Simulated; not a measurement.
# CrF6K2Na, a composed functional: a self-consistent calculation at fixed positions

Program: an electronic-structure code (development build), plane waves with its own PAW datasets. The cell is a slab in vacuum. It was generated, and needn't be a real material.

## Input

Lengths are in Å, energies in eV and positions fractional. Keys for the starting density, mixing and convergence are left out.

```yaml
crystal:
  lattice:
    - [5.846387, 0.0, 0.0]
    - [-0.051147, -5.865356, 0.0]
    - [0.0, 0.0, 19.16498826]
  atoms:
    - { symbol: Cr, position: [0.606722, 0.383972, 0.55294889] }
    - { symbol: F, position: [0.364125, 0.620894, 0.5564829] }
    - { symbol: F, position: [0.838519, 0.625255, 0.55025428] }
    - { symbol: F, position: [0.900159, 0.194677, 0.55494358] }
    - { symbol: F, position: [0.350532, 0.20446, 0.54035295] }
    - { symbol: F, position: [0.125222, 0.891897, 0.45298791] }
    - { symbol: F, position: [0.61908, 0.407592, 0.45653074] }
    - { symbol: K, position: [0.111814, 0.38616, 0.46723781] }
    - { symbol: K, position: [0.594744, 0.919932, 0.4435171] }
    - { symbol: Na, position: [0.108682, 0.882291, 0.54745224] }
kpoints:
  mp_grid: { grid: [3, 3, 1], shift: [0.0, 0.5, 0.0] }
magnetization:
  spin_polarized: false
scf:
  occupations: { method: fermi_dirac }
  lower_state_search: "off"
hamiltonian:
  pseudopotentials: { kind: paw }
  xc: { exchange: rpbe, correlation: vwn5 }
efield:
  axis: 3
  dipole_correction: true
basis:
  ecutwfc: 420
```

## Result

- Free energy: -12960.6856 eV per cell, -1296.0686 eV per atom (its zero depends on the PAW datasets)
- Energy extrapolated to zero smearing: -12960.4923 eV per cell
- Valence electrons: 83
- k-points at the start of the run: 5
- Spin: not polarised

Electrons near each atom are the smooth valence density's integral over a sphere (radii in Å: Cr 1.40, F 0.96, K 1.40, Na 1.40). The spheres may overlap, only waves up to 11 Å⁻¹ are summed, and the values aren't ionic charges.

| Atom | Electrons |
|---|---|
| Cr 1 | 13.89 |
| F 2 | 6.72 |
| F 3 | 6.73 |
| F 4 | 6.72 |
| F 5 | 6.77 |
| F 6 | 6.74 |
| F 7 | 6.73 |
| K 8 | 7.95 |
| K 9 | 7.80 |
| Na 10 | 8.99 |

Long-wave Fourier components of the smooth valence density, as its integral over the cell times exp(-iG·r), in electrons:

| h k l | d, Å | Re | Im |
|---|---|---|---|
| 0 0 1 | 19.165 | -78.4 | 7.10 |
| 0 0 2 | 9.582 | 65.4 | -13.1 |
| 0 0 3 | 6.388 | -46.3 | 17.3 |
| 0 1 0 | 5.865 | -7.93 | -6.57 |
| 1 0 0 | 5.846 | -2.98 | 0.60 |
| 0 1 1 | 5.609 | 9.74 | 2.24 |
| 0 1 -1 | 5.609 | 5.45 | 10.6 |
| 1 0 1 | 5.592 | 1.91 | -0.23 |
| 1 0 -1 | 5.592 | 3.28 | -0.33 |
| 0 1 2 | 5.003 | -10.5 | 1.50 |
| 0 1 -2 | 5.003 | -2.75 | -13.5 |
| 1 0 2 | 4.991 | -0.29 | -0.63 |
| 1 0 -2 | 4.991 | -2.79 | -0.57 |
| 0 0 4 | 4.791 | 24.4 | -19.0 |

This state isn't known to be the ground state.
